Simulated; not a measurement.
# OsBr, r2SCAN: a self-consistent calculation at fixed positions

Program: an electronic-structure code (development build), plane waves with its own PAW datasets. The cell is a known structure type with other elements put in, at an estimated volume. It was generated, and needn't be a real material.

## Input

Lengths are in Å, energies in eV and positions fractional. Keys for the starting density, mixing and convergence are left out.

```yaml
crystal:
  lattice:
    - [4.236504, 0.0, 0.0]
    - [0.0, 4.236504, 0.0]
    - [0.0, 0.0, 4.236504]
  atoms:
    - { symbol: Os, position: [0.0, 0.0, 0.0] }
    - { symbol: Br, position: [0.5, 0.5, 0.5] }
kpoints:
  mp_grid: { grid: [4, 4, 4], shift: [0.0, 0.0, 0.0] }
magnetization:
  spin_polarized: false
scf:
  occupations: { method: fermi_dirac }
  lower_state_search: "off"
hamiltonian:
  pseudopotentials: { kind: paw }
  xc: r2scan
basis:
  ecutwfc: 500
```

## Result

- Free energy: -14182.0747 eV per cell, -7091.0374 eV per atom (its zero depends on the PAW datasets)
- Energy extrapolated to zero smearing: -14181.8971 eV per cell
- Valence electrons: 23
- k-points at the start of the run: 10
- Spin: not polarised

Electrons near each atom are the smooth valence density's integral over a sphere (radii in Å: Os 1.40, Br 1.40). The spheres may overlap, only waves up to 11 Å⁻¹ are summed, and the values aren't ionic charges.

| Atom | Electrons |
|---|---|
| Os 1 | 14.01 |
| Br 2 | 5.83 |

Long-wave Fourier components of the smooth valence density, as its integral over the cell times exp(-iG·r), in electrons:

| h k l | d, Å | Re | Im |
|---|---|---|---|
| 0 0 1 | 4.237 | 7.21 | 0.00 |
| 0 1 0 | 4.237 | 7.21 | 0.00 |
| 1 0 0 | 4.237 | 7.21 | 0.00 |
| 0 1 1 | 2.996 | 11.8 | 0.00 |
| 0 1 -1 | 2.996 | 11.8 | 0.00 |
| 1 0 1 | 2.996 | 11.8 | 0.00 |
| 1 0 -1 | 2.996 | 11.8 | 0.00 |
| 1 1 0 | 2.996 | 11.8 | 0.00 |
| 1 -1 0 | 2.996 | 11.8 | 0.00 |
| 1 1 1 | 2.446 | 5.49 | 0.00 |
| 1 1 -1 | 2.446 | 5.49 | 0.00 |
| 1 -1 1 | 2.446 | 5.49 | 0.00 |
| 1 -1 -1 | 2.446 | 5.49 | 0.00 |
| 0 0 2 | 2.118 | 6.93 | 0.00 |

This state isn't known to be the ground state.
